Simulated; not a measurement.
# WSr2O6Co, r2SCAN: a self-consistent calculation at fixed positions

Program: an electronic-structure code (development build), plane waves with its own PAW datasets. The cell is a slab in vacuum. It was generated, and needn't be a real material.

## Input

Lengths are in Å, energies in eV and positions fractional. Keys for the starting density, mixing and convergence are left out.

```yaml
crystal:
  lattice:
    - [5.622131, 0.0, 0.0]
    - [-2.811155, 9.323785, 0.0]
    - [0.0, 0.0, 10.127704]
  atoms:
    - { symbol: W, position: [0.182241, 0.713642, 0.150713], spin: 0.0 }
    - { symbol: Sr, position: [0.352403, 0.081756, 0.0843] }
    - { symbol: Sr, position: [0.913199, 0.353865, 0.19885] }
    - { symbol: O, position: [0.400578, 0.601078, 0.088246] }
    - { symbol: O, position: [0.497365, 0.852438, 0.202146] }
    - { symbol: O, position: [0.010185, 0.882058, 0.214025] }
    - { symbol: O, position: [0.847344, 0.588973, 0.092084] }
    - { symbol: O, position: [0.852903, 0.07022, 0.085788] }
    - { symbol: O, position: [0.520639, 0.381123, 0.226781] }
    - { symbol: Co, position: [0.545811, 0.442104, 0.05039], spin: -4.0 }
kpoints:
  mp_grid: { grid: [4, 2, 1], shift: [0.0, 0.5, 0.0] }
magnetization:
  spin_polarized: true
scf:
  occupations: { method: fermi_dirac }
  lower_state_search: "off"
hamiltonian:
  pseudopotentials: { kind: paw }
  xc: r2scan
basis:
  ecutwfc: 500
```

## Result

- Free energy: -26042.9360 eV per cell, -2604.2936 eV per atom (its zero depends on the PAW datasets)
- Valence electrons: 87
- Spin: collinear
- Total spin moment of the cell: about -3.1 μB

Electrons near each atom are the smooth valence density's integral over a sphere (radii in Å: W 1.40, Sr 1.40, O 0.95, Co 1.39). The spheres may overlap, only waves up to 11 Å⁻¹ are summed, and the values aren't ionic charges. The spin moments are the program's own, from other spheres that don't overlap.

| Atom | Electrons | Spin moment, μB |
|---|---|---|
| W 1 | 12.32 | 0.46 |
| Sr 2 | 7.92 | 0.02 |
| Sr 3 | 8.03 | 0.01 |
| O 4 | 5.61 | -0.10 |
| O 5 | 5.50 | -0.26 |
| O 6 | 5.39 | -0.54 |
| O 7 | 5.65 | -0.14 |
| O 8 | 5.34 | -0.80 |
| O 9 | 5.57 | -0.21 |
| Co 10 | 16.66 | -2.26 |

Long-wave Fourier components of the smooth valence density, as its integral over the cell times exp(-iG·r), in electrons:

| h k l | d, Å | Re | Im |
|---|---|---|---|
| 0 0 1 | 10.128 | 52.8 | -55.7 |
| 0 1 0 | 9.324 | -16.5 | 4.41 |
| 0 1 1 | 6.859 | -7.15 | 7.88 |
| 0 1 -1 | 6.859 | -19.4 | -5.96 |
| 1 -1 0 | 5.383 | 0.51 | -14.5 |
| 1 0 0 | 5.383 | -11.8 | -1.27 |
| 0 0 2 | 5.064 | -1.20 | -51.7 |
| 1 -1 1 | 4.753 | -2.18 | -4.73 |
| 1 -1 -1 | 4.753 | 11.9 | -15.7 |
| 1 0 1 | 4.753 | -14.2 | 1.86 |
| 1 0 -1 | 4.753 | -9.54 | -1.99 |
| 0 2 0 | 4.662 | 10.3 | 7.91 |
| 0 1 2 | 4.450 | -1.69 | 2.54 |
| 0 1 -2 | 4.450 | -14.2 | -15.2 |

This state isn't known to be the ground state.
